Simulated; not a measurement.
# LiBr, PBE: a self-consistent calculation at fixed positions

Program: an electronic-structure code (development build), plane waves with its own PAW datasets. The cell matches entry 1011363 of the Crystallography Open Database, at 0.971 times its volume per atom.

## Input

Lengths are in Å, energies in eV and positions fractional. Keys for the starting density, mixing and convergence are left out.

```yaml
crystal:
  lattice:
    - [0.0, 2.71798, 2.71798]
    - [2.71798, 0.0, 2.71798]
    - [2.71798, 2.71798, 0.0]
  atoms:
    - { symbol: Li, position: [0.0, 0.0, 0.0] }
    - { symbol: Br, position: [0.5, 0.5, 0.5] }
kpoints:
  mp_grid: { grid: [6, 6, 6], shift: [0.0, 0.0, 0.0] }
magnetization:
  spin_polarized: false
scf:
  occupations: { method: cold, width: 0.1549 }
  lower_state_search: "off"
hamiltonian:
  pseudopotentials: { kind: paw }
  xc: pbe
basis:
  ecutwfc: 420
```

## Result

- Free energy: -2990.9532 eV per cell, -1495.4766 eV per atom (its zero depends on the PAW datasets)
- Energy extrapolated to zero smearing: -2990.9532 eV per cell
- Valence electrons: 10
- k-points at the start of the run: 16
- Spin: not polarised

Electrons near each atom are the smooth valence density's integral over a sphere (radii in Å: Li 1.40, Br 1.40). The spheres may overlap, only waves up to 11 Å⁻¹ are summed, and the values aren't ionic charges.

| Atom | Electrons |
|---|---|
| Li 1 | 2.58 |
| Br 2 | 6.16 |

Long-wave Fourier components of the smooth valence density, as its integral over the cell times exp(-iG·r), in electrons:

| h k l | d, Å | Re | Im |
|---|---|---|---|
| 0 0 1 | 3.139 | -1.29 | 0.00 |
| 0 1 0 | 3.139 | -1.29 | 0.00 |
| 1 0 0 | 3.139 | -1.29 | 0.00 |
| 1 1 1 | 3.139 | -1.29 | 0.00 |
| 0 1 1 | 2.718 | 4.06 | 0.00 |
| 1 0 1 | 2.718 | 4.06 | 0.00 |
| 1 1 0 | 2.718 | 4.06 | 0.00 |
| 1 1 2 | 1.922 | 2.04 | 0.00 |
| 1 -1 0 | 1.922 | 2.04 | 0.00 |
| 0 1 -1 | 1.922 | 2.04 | 0.00 |
| 1 0 -1 | 1.922 | 2.04 | 0.00 |
| 1 2 1 | 1.922 | 2.04 | 0.00 |
| 2 1 1 | 1.922 | 2.04 | 0.00 |
| 0 2 1 | 1.639 | 1.28 | 0.00 |

This state isn't known to be the ground state.
